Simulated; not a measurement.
# K2RhF6, PBE: a self-consistent calculation at fixed positions

Program: an electronic-structure code (development build), plane waves with its own PAW datasets. The cell is a known structure type with other elements put in, at an estimated volume. It was generated, and needn't be a real material.

## Input

Lengths are in Å, energies in eV and positions fractional. Keys for the starting density, mixing and convergence are left out.

```yaml
crystal:
  lattice:
    - [0.0, 4.185538, 4.185538]
    - [4.185538, 0.0, 4.185538]
    - [4.185538, 4.185538, 0.0]
  atoms:
    - { symbol: K, position: [0.25, 0.25, 0.25] }
    - { symbol: K, position: [0.75, 0.75, 0.75] }
    - { symbol: Rh, position: [0.0, 0.0, 0.0] }
    - { symbol: F, position: [0.757, 0.243, 0.243] }
    - { symbol: F, position: [0.243, 0.757, 0.243] }
    - { symbol: F, position: [0.243, 0.757, 0.757] }
    - { symbol: F, position: [0.757, 0.243, 0.757] }
    - { symbol: F, position: [0.243, 0.243, 0.757] }
    - { symbol: F, position: [0.757, 0.757, 0.243] }
kpoints:
  mp_grid: { grid: [4, 4, 4], shift: [0.0, 0.0, 0.0] }
magnetization:
  spin_polarized: false
scf:
  occupations: { method: fermi_dirac, width: 0.0712 }
  lower_state_search: "off"
hamiltonian:
  pseudopotentials: { kind: paw }
  xc: pbe
basis:
  ecutwfc: 420
```

## Result

- Free energy: -14331.4057 eV per cell, -1592.3784 eV per atom (its zero depends on the PAW datasets)
- Energy extrapolated to zero smearing: -14331.3203 eV per cell
- Valence electrons: 77
- k-points at the start of the run: 8
- Spin: not polarised

Electrons near each atom are the smooth valence density's integral over a sphere (radii in Å: K 1.40, Rh 1.40, F 0.96). The spheres may overlap, only waves up to 11 Å⁻¹ are summed, and the values aren't ionic charges.

| Atom | Electrons |
|---|---|
| K 1 | 7.81 |
| K 2 | 7.81 |
| Rh 3 | 16.23 |
| F 4 | 6.62 |
| F 5 | 6.62 |
| F 6 | 6.62 |
| F 7 | 6.62 |
| F 8 | 6.62 |
| F 9 | 6.62 |

Long-wave Fourier components of the smooth valence density, as the integral over the cell of the density times exp(-iG·r), in electrons:

| h k l | d, Å | Re | Im |
|---|---|---|---|
| 0 0 1 | 4.833 | 15.3 | 0.00 |
| 0 1 0 | 4.833 | 15.3 | 0.00 |
| 1 0 0 | 4.833 | 15.3 | 0.00 |
| 1 1 1 | 4.833 | 15.3 | 0.00 |
| 0 1 1 | 4.186 | 12.5 | 0.00 |
| 1 0 1 | 4.186 | 12.5 | 0.00 |
| 1 1 0 | 4.186 | 12.5 | 0.00 |
| 0 1 -1 | 2.960 | 9.53 | 0.00 |
| 1 0 -1 | 2.960 | 9.53 | 0.00 |
| 1 1 2 | 2.960 | 9.53 | 0.00 |
| 1 2 1 | 2.960 | 9.53 | 0.00 |
| 1 -1 0 | 2.960 | 9.53 | 0.00 |
| 2 1 1 | 2.960 | 9.53 | 0.00 |
| 0 1 2 | 2.524 | 8.50 | 0.00 |

This state isn't known to be the ground state.
